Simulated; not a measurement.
# OsTi, a composed functional: a self-consistent calculation at fixed positions

Program: an electronic-structure code (development build), plane waves with its own PAW datasets. The cell matches entry 1537945 of the Crystallography Open Database, at 0.965 times its volume per atom.

## Input

Lengths are in Å, energies in eV and positions fractional. Keys for the starting density, mixing and convergence are left out.

```yaml
crystal:
  lattice:
    - [3.04404252, 0.0, 0.0]
    - [0.0, 3.04404252, 0.0]
    - [0.0, 0.0, 3.04404252]
  atoms:
    - { symbol: Os, position: [0.0, 0.0, 0.0], spin: 2.0 }
    - { symbol: Ti, position: [0.5, 0.5, 0.5], spin: 1.0 }
kpoints:
  mp_grid: { grid: [4, 4, 4], shift: [0, 0, 0] }
magnetization:
  spin_polarized: true
scf:
  occupations: { method: gaussian, width: 0.0923 }
hamiltonian:
  pseudopotentials: { kind: paw }
  xc:
    exchange: pbe
    correlation: pbe
    exx: { coeff: 0.362, omega: 0.102 }
basis:
  ecutwfc: 420
```

## Result

The hybrid ran on the mesh above. Its free energy and density were then corrected to a 6×6×6 mesh, by adding the change that a PBE run showed between the two meshes.

- Free energy: -13887.3711 eV per cell, -6943.6855 eV per atom (its zero depends on the PAW datasets)
- Valence electrons: 28
- k-points at the start of the run: 10
- Spin: collinear
- Total spin moment of the cell: about 0.1 μB

Electrons near each atom are the smooth valence density's integral over a sphere (radii in Å: Os 1.40, Ti 1.40). The spheres may overlap, only waves up to 11 Å⁻¹ are summed, and the values aren't ionic charges. The spin moments are the program's own, from other spheres that don't overlap.

| Atom | Electrons | Spin moment, μB |
|---|---|---|
| Os 1 | 15.12 | 0.00 |
| Ti 2 | 11.36 | 0.02 |

Long-wave Fourier components of the smooth valence density, as its integral over the cell times exp(-iG·r), in electrons:

| h k l | d, Å | Re | Im |
|---|---|---|---|
| 0 0 1 | 3.044 | 1.93 | 0.00 |
| 0 1 0 | 3.044 | 1.93 | 0.00 |
| 1 0 0 | 3.044 | 1.93 | 0.00 |
| 0 1 1 | 2.152 | 10.9 | 0.00 |
| 0 1 -1 | 2.152 | 10.9 | 0.00 |
| 1 0 1 | 2.152 | 10.9 | 0.00 |
| 1 0 -1 | 2.152 | 10.9 | 0.00 |
| 1 1 0 | 2.152 | 10.9 | 0.00 |
| 1 -1 0 | 2.152 | 10.9 | 0.00 |
| 1 1 1 | 1.758 | -0.08 | 0.00 |
| 1 1 -1 | 1.758 | -0.08 | 0.00 |
| 1 -1 1 | 1.758 | -0.08 | 0.00 |
| 1 -1 -1 | 1.758 | -0.08 | 0.00 |
| 0 0 2 | 1.522 | 5.60 | 0.00 |

This state isn't known to be the ground state.
